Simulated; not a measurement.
# VC, PBE: a self-consistent calculation at fixed positions

Program: an electronic-structure code (development build), plane waves with its own PAW datasets. The cell matches entry 9008764 of the Crystallography Open Database, at 0.992 times its volume per atom.

## Input

Lengths are in Å, energies in eV and positions fractional. Keys for the starting density, mixing and convergence are left out.

```yaml
crystal:
  lattice:
    - [0.0, 2.085326, 2.085326]
    - [2.085326, 0.0, 2.085326]
    - [2.085326, 2.085326, 0.0]
  atoms:
    - { symbol: V, position: [0.0, 0.0, 0.0] }
    - { symbol: C, position: [0.5, 0.5, 0.5] }
kpoints:
  mp_grid: { grid: [7, 7, 7], shift: [0.0, 0.0, 0.0] }
magnetization:
  spin_polarized: false
scf:
  occupations: { method: fermi_dirac }
  lower_state_search: "off"
hamiltonian:
  pseudopotentials: { kind: paw }
  xc: pbe
basis:
  ecutwfc: 420
```

## Result

- Free energy: -3164.2348 eV per cell, -1582.1174 eV per atom (its zero depends on the PAW datasets)
- Energy extrapolated to zero smearing: -3164.2115 eV per cell
- Valence electrons: 17
- k-points at the start of the run: 20
- Spin: not polarised

Electrons near each atom are the smooth valence density's integral over a sphere (radii in Å: V 1.40, C 1.06). The spheres may overlap, only waves up to 11 Å⁻¹ are summed, and the values aren't ionic charges.

| Atom | Electrons |
|---|---|
| V 1 | 13.05 |
| C 2 | 4.01 |

Long-wave Fourier components of the smooth valence density, as its integral over the cell times exp(-iG·r), in electrons:

| h k l | d, Å | Re | Im |
|---|---|---|---|
| 0 0 1 | 2.408 | 5.12 | 0.00 |
| 0 1 0 | 2.408 | 5.12 | 0.00 |
| 1 0 0 | 2.408 | 5.12 | 0.00 |
| 1 1 1 | 2.408 | 5.12 | 0.00 |
| 0 1 1 | 2.085 | 7.28 | 0.00 |
| 1 0 1 | 2.085 | 7.28 | 0.00 |
| 1 1 0 | 2.085 | 7.28 | 0.00 |
| 1 2 1 | 1.474 | 4.00 | 0.00 |
| 2 1 1 | 1.474 | 4.00 | 0.00 |
| 0 1 -1 | 1.474 | 4.00 | 0.00 |
| 1 0 -1 | 1.474 | 4.00 | 0.00 |
| 1 1 2 | 1.474 | 4.00 | 0.00 |
| 1 -1 0 | 1.474 | 4.00 | 0.00 |
| 0 1 2 | 1.258 | 2.39 | 0.00 |

This state isn't known to be the ground state.
